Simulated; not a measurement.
# Co4Pb2Ga6, PBE with spin-orbit coupling: a self-consistent calculation at fixed positions

Program: an electronic-structure code (development build), plane waves with its own PAW datasets. The cell is a known structure type with other elements put in, at an estimated volume. It was generated, and needn't be a real material.

## Input

Lengths are in Å, energies in eV and positions fractional. Keys for the starting density, mixing and convergence are left out.

```yaml
crystal:
  lattice:
    - [5.104547, 3.877056, 0.0]
    - [5.104547, -3.877056, 0.0]
    - [0.0, 0.0, -5.233598]
  atoms:
    - { symbol: Co, position: [0.209, 0.209, 0.0] }
    - { symbol: Co, position: [0.791, 0.791, 0.5] }
    - { symbol: Co, position: [0.791, 0.791, 0.0] }
    - { symbol: Co, position: [0.209, 0.209, 0.5] }
    - { symbol: Pb, position: [0.337, 0.663, 0.75] }
    - { symbol: Pb, position: [0.663, 0.337, 0.25] }
    - { symbol: Ga, position: [0.551, 0.079, 0.75] }
    - { symbol: Ga, position: [0.449, 0.921, 0.25] }
    - { symbol: Ga, position: [0.079, 0.551, 0.25] }
    - { symbol: Ga, position: [0.921, 0.449, 0.75] }
    - { symbol: Ga, position: [0.935, 0.065, 0.75] }
    - { symbol: Ga, position: [0.065, 0.935, 0.25] }
kpoints:
  mp_grid: { grid: [3, 3, 4], shift: [0.5, 0.5, 0.0] }
magnetization:
  noncollinear: true
  spin_orbit: true
scf:
  occupations: { method: fermi_dirac }
hamiltonian:
  pseudopotentials: { kind: paw_fr }
  xc: pbe
basis:
  ecutwfc: 420
```

## Result

- Free energy: -67094.0093 eV per cell, -5591.1674 eV per atom (its zero depends on the PAW datasets)
- Energy extrapolated to zero smearing: -67093.8783 eV per cell
- Valence electrons: 174
- k-points at the start of the run: 12
- Spin: spinor wavefunctions, with every site's spin moment under 0.01 μB

Electrons near each atom are the smooth valence density's integral over a sphere (radii in Å: Co 1.39, Pb 1.40, Ga 1.40). The spheres may overlap, only waves up to 11 Å⁻¹ are summed, and the values aren't ionic charges.

| Atom | Electrons |
|---|---|
| Co 1 | 16.79 |
| Co 2 | 16.79 |
| Co 3 | 16.79 |
| Co 4 | 16.79 |
| Pb 5 | 11.91 |
| Pb 6 | 11.91 |
| Ga 7 | 12.26 |
| Ga 8 | 12.26 |
| Ga 9 | 12.26 |
| Ga 10 | 12.26 |
| Ga 11 | 12.32 |
| Ga 12 | 12.32 |

Long-wave Fourier components of the smooth valence density, as its integral over the cell times exp(-iG·r), in electrons:

| h k l | d, Å | Re | Im |
|---|---|---|---|
| 0 1 0 | 6.175 | 23.7 | 0.00 |
| 1 0 0 | 6.175 | 23.7 | 0.00 |
| 1 1 0 | 5.104 | -39.5 | 0.00 |
| 0 1 1 | 3.993 | 8.34 | 0.00 |
| 0 1 -1 | 3.993 | -8.34 | 0.00 |
| 1 0 1 | 3.993 | -8.34 | 0.00 |
| 1 0 -1 | 3.993 | 8.34 | 0.00 |
| 1 -1 0 | 3.877 | 21.6 | 0.00 |
| 1 2 0 | 3.116 | -24.0 | 0.00 |
| 2 1 0 | 3.116 | -24.0 | 0.00 |
| 1 -1 1 | 3.115 | -20.8 | 0.00 |
| 1 -1 -1 | 3.115 | 20.8 | 0.00 |
| 0 2 0 | 3.087 | -14.2 | 0.00 |
| 2 0 0 | 3.087 | -14.2 | 0.00 |

This state isn't known to be the ground state.
